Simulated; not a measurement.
# Hf6I4Mo4, RPBE: a self-consistent calculation at fixed positions

Program: an electronic-structure code (development build), plane waves with its own PAW datasets. The cell is a known structure type with other elements put in, at an estimated volume. It was generated, and needn't be a real material.

## Input

Lengths are in Å, energies in eV and positions fractional. Keys for the starting density, mixing and convergence are left out.

```yaml
crystal:
  lattice:
    - [0.0, 4.103164, 0.0]
    - [9.384835, -2.051582, 0.0]
    - [-3.289456, 2.051582, -10.005449]
  atoms:
    - { symbol: Hf, position: [0.46514, 0.62301, 0.69273] }
    - { symbol: Hf, position: [0.53486, 0.37699, 0.30727] }
    - { symbol: Hf, position: [0.24647, 0.69014, 0.1972] }
    - { symbol: Hf, position: [0.75353, 0.30986, 0.8028] }
    - { symbol: Hf, position: [0.16911, 0.94808, 0.60986] }
    - { symbol: Hf, position: [0.83089, 0.05192, 0.39014] }
    - { symbol: I, position: [0.85845, 0.65895, 0.94205] }
    - { symbol: I, position: [0.14155, 0.34105, 0.05795] }
    - { symbol: I, position: [0.57512, 0.98194, 0.8317] }
    - { symbol: I, position: [0.42488, 0.01806, 0.1683] }
    - { symbol: Mo, position: [0.66024, 0.73568, 0.4152] }
    - { symbol: Mo, position: [0.33976, 0.26432, 0.5848] }
    - { symbol: Mo, position: [0.07309, 0.61488, 0.4687] }
    - { symbol: Mo, position: [0.92691, 0.38512, 0.5313] }
kpoints:
  mp_grid: { grid: [5, 2, 2], shift: [0.0, 0.5, 0.5] }
magnetization:
  spin_polarized: false
scf:
  occupations: { method: methfessel_paxton, width: 0.0296 }
  lower_state_search: "off"
hamiltonian:
  pseudopotentials: { kind: paw }
  xc: rpbe
basis:
  ecutwfc: 420
```

## Result

- Free energy: -144340.5268 eV per cell, -10310.0376 eV per atom (its zero depends on the PAW datasets)
- Energy extrapolated to zero smearing: -144340.5272 eV per cell
- Valence electrons: 280
- k-points at the start of the run: 10
- Spin: not polarised

Electrons near each atom are the smooth valence density's integral over a sphere (radii in Å: Hf 1.40, I 1.40, Mo 1.40). The spheres may overlap, only waves up to 11 Å⁻¹ are summed, and the values aren't ionic charges.

| Atom | Electrons |
|---|---|
| Hf 1 | 23.65 |
| Hf 2 | 23.65 |
| Hf 3 | 23.66 |
| Hf 4 | 23.66 |
| Hf 5 | 23.69 |
| Hf 6 | 23.69 |
| I 7 | 15.11 |
| I 8 | 15.11 |
| I 9 | 15.15 |
| I 10 | 15.15 |
| Mo 11 | 12.71 |
| Mo 12 | 12.71 |
| Mo 13 | 12.93 |
| Mo 14 | 12.93 |

Long-wave Fourier components of the smooth valence density, as its integral over the cell times exp(-iG·r), in electrons:

| h k l | d, Å | Re | Im |
|---|---|---|---|
| 0 0 1 | 10.005 | -42.7 | 0.00 |
| 0 1 0 | 8.915 | -14.2 | 0.00 |
| 0 1 -1 | 8.015 | -13.7 | 0.00 |
| 0 1 1 | 5.815 | -3.94 | 0.00 |
| 0 1 -2 | 5.094 | -13.4 | 0.00 |
| 0 0 2 | 5.003 | -21.5 | 0.00 |
| 0 2 -1 | 4.647 | -11.9 | 0.00 |
| 0 2 0 | 4.458 | 0.48 | 0.00 |
| 0 2 -2 | 4.007 | 0.36 | 0.00 |
| 1 0 0 | 3.975 | -18.0 | 0.00 |
| 1 -1 1 | 3.975 | -18.0 | 0.00 |
| 0 1 2 | 3.877 | 19.8 | 0.00 |
| 1 -1 0 | 3.869 | -22.2 | 0.00 |
| 1 0 1 | 3.869 | -22.2 | 0.00 |

This state isn't known to be the ground state.
